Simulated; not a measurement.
# Ba2B12, PBE: a self-consistent calculation at fixed positions

Program: an electronic-structure code (development build), plane waves with its own PAW datasets. The cell is a slab in vacuum. It was generated, and needn't be a real material.

## Input

Lengths are in Å, energies in eV and positions fractional. Keys for the starting density, mixing and convergence are left out.

```yaml
crystal:
  lattice:
    - [4.25829, 0.0, 0.0]
    - [-0.025954, 4.229413, 0.0]
    - [0.0, 0.0, 21.061054]
  atoms:
    - { symbol: Ba, position: [0.014758, 0.987705, 0.13105] }
    - { symbol: Ba, position: [0.025299, 0.037176, 0.334649] }
    - { symbol: B, position: [0.42931, 0.214007, 0.035054] }
    - { symbol: B, position: [0.486259, 0.223052, 0.225065] }
    - { symbol: B, position: [0.47485, 0.424781, 0.177835] }
    - { symbol: B, position: [0.484736, 0.487706, 0.374032] }
    - { symbol: B, position: [0.508545, 0.772203, 0.024616] }
    - { symbol: B, position: [0.493245, 0.750064, 0.232772] }
    - { symbol: B, position: [0.50922, 0.453054, 0.077843] }
    - { symbol: B, position: [0.507759, 0.483166, 0.283517] }
    - { symbol: B, position: [0.164152, 0.56892, 0.024806] }
    - { symbol: B, position: [0.225193, 0.483737, 0.234123] }
    - { symbol: B, position: [0.817784, 0.491641, 0.020329] }
    - { symbol: B, position: [0.769462, 0.530357, 0.232789] }
kpoints:
  mp_grid: { grid: [4, 4, 1], shift: [0.0, 0.0, 0.0] }
magnetization:
  spin_polarized: false
scf:
  occupations: { method: fermi_dirac }
  lower_state_search: "off"
hamiltonian:
  pseudopotentials: { kind: paw }
  xc: pbe
basis:
  ecutwfc: 420
```

## Result

- Free energy: -13760.1304 eV per cell, -982.8665 eV per atom (its zero depends on the PAW datasets)
- Energy extrapolated to zero smearing: -13760.0303 eV per cell
- Valence electrons: 56
- k-points at the start of the run: 10
- Spin: not polarised

Electrons near each atom are the smooth valence density's integral over a sphere (radii in Å: Ba 1.40, B 1.15). The spheres may overlap, only waves up to 11 Å⁻¹ are summed, and the values aren't ionic charges.

| Atom | Electrons |
|---|---|
| Ba 1 | 7.44 |
| Ba 2 | 7.40 |
| B 3 | 3.22 |
| B 4 | 4.14 |
| B 5 | 3.95 |
| B 6 | 2.31 |
| B 7 | 3.09 |
| B 8 | 3.90 |
| B 9 | 3.57 |
| B 10 | 4.04 |
| B 11 | 3.28 |
| B 12 | 3.95 |
| B 13 | 3.18 |
| B 14 | 3.77 |

Long-wave Fourier components of the smooth valence density, as its integral over the cell times exp(-iG·r), in electrons:

| h k l | d, Å | Re | Im |
|---|---|---|---|
| 0 0 1 | 21.061 | 15.9 | -38.2 |
| 0 0 2 | 10.530 | -8.14 | -7.99 |
| 0 0 3 | 7.020 | 8.17 | -1.85 |
| 0 0 4 | 5.265 | 3.42 | -7.65 |
| 1 0 0 | 4.258 | -2.87 | -2.70 |
| 0 1 0 | 4.229 | -3.96 | -1.76 |
| 0 0 5 | 4.212 | 3.77 | -2.99 |
| 1 0 1 | 4.174 | -4.01 | 1.18 |
| 1 0 -1 | 4.174 | -0.21 | -2.09 |
| 0 1 1 | 4.147 | -5.02 | 2.52 |
| 0 1 -1 | 4.147 | -0.91 | -0.64 |
| 1 0 2 | 3.948 | 0.56 | 1.78 |
| 1 0 -2 | 3.948 | 0.89 | -1.15 |
| 0 1 2 | 3.925 | 0.03 | 2.51 |

This state isn't known to be the ground state.
